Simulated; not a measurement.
# SbAs2O8Cs, PBEsol: a self-consistent calculation at fixed positions

Program: an electronic-structure code (development build), plane waves with its own PAW datasets. The cell is a known structure type with other elements put in, then strained and with its atoms displaced. It was generated, and needn't be a real material.

## Input

Lengths are in Å, energies in eV and positions fractional. Keys for the starting density, mixing and convergence are left out.

```yaml
crystal:
  lattice:
    - [4.857253, 0.102187, -0.090634]
    - [-2.34013, 3.879995, -0.003088]
    - [-0.173317, -0.106883, 9.586679]
  atoms:
    - { symbol: Sb, position: [0.014633, 0.985771, 0.497287] }
    - { symbol: As, position: [0.326851, 0.675892, 0.682966] }
    - { symbol: As, position: [0.674786, 0.337098, 0.305709] }
    - { symbol: O, position: [0.321142, 0.661354, 0.855977] }
    - { symbol: O, position: [0.662608, 0.32911, 0.149007] }
    - { symbol: O, position: [0.342993, 0.050309, 0.367459] }
    - { symbol: O, position: [0.938151, 0.285225, 0.38273] }
    - { symbol: O, position: [0.67714, 0.640572, 0.382807] }
    - { symbol: O, position: [0.649342, 0.950506, 0.631342] }
    - { symbol: O, position: [0.064572, 0.707346, 0.620779] }
    - { symbol: O, position: [0.283749, 0.351591, 0.624802] }
    - { symbol: Cs, position: [0.998884, 0.002568, 0.990468] }
kpoints:
  mp_grid: { grid: [4, 5, 2], shift: [0.0, 0.5, 0.5] }
magnetization:
  spin_polarized: false
scf:
  occupations: { method: fermi_dirac }
  lower_state_search: "off"
hamiltonian:
  pseudopotentials: { kind: paw }
  xc: pbesol
basis:
  ecutwfc: 420
```

## Result

- Free energy: -26096.5851 eV per cell, -2174.7154 eV per atom (its zero depends on the PAW datasets)
- Energy extrapolated to zero smearing: -26096.5851 eV per cell
- Valence electrons: 102
- k-points at the start of the run: 20
- Spin: not polarised

Electrons near each atom are the smooth valence density's integral over a sphere (radii in Å: Sb 1.40, As 1.40, O 0.95, Cs 1.40). The spheres may overlap, only waves up to 11 Å⁻¹ are summed, and the values aren't ionic charges.

| Atom | Electrons |
|---|---|
| Sb 1 | 14.30 |
| As 2 | 19.76 |
| As 3 | 19.07 |
| O 4 | 5.76 |
| O 5 | 5.98 |
| O 6 | 5.96 |
| O 7 | 6.05 |
| O 8 | 6.06 |
| O 9 | 6.01 |
| O 10 | 6.31 |
| O 11 | 6.21 |
| Cs 12 | 6.69 |

Long-wave Fourier components of the smooth valence density, as its integral over the cell times exp(-iG·r), in electrons:

| h k l | d, Å | Re | Im |
|---|---|---|---|
| 0 0 1 | 9.580 | -34.4 | 0.07 |
| 0 0 2 | 4.790 | -2.89 | -0.09 |
| 1 0 0 | 4.209 | 0.12 | -1.82 |
| 1 -1 0 | 4.051 | -2.43 | -1.18 |
| 0 1 0 | 3.928 | -0.22 | 0.89 |
| 1 0 -1 | 3.916 | -34.1 | 0.39 |
| 1 0 1 | 3.794 | 23.1 | 2.73 |
| 1 -1 -1 | 3.756 | 23.3 | 1.61 |
| 1 -1 1 | 3.706 | -32.4 | -0.23 |
| 0 1 -1 | 3.663 | 23.0 | -2.19 |
| 0 1 1 | 3.606 | -32.8 | -0.98 |
| 1 0 -2 | 3.232 | 30.5 | -2.16 |
| 0 0 3 | 3.193 | 23.3 | 2.00 |
| 1 -1 -2 | 3.122 | 13.2 | -2.22 |

This state isn't known to be the ground state.
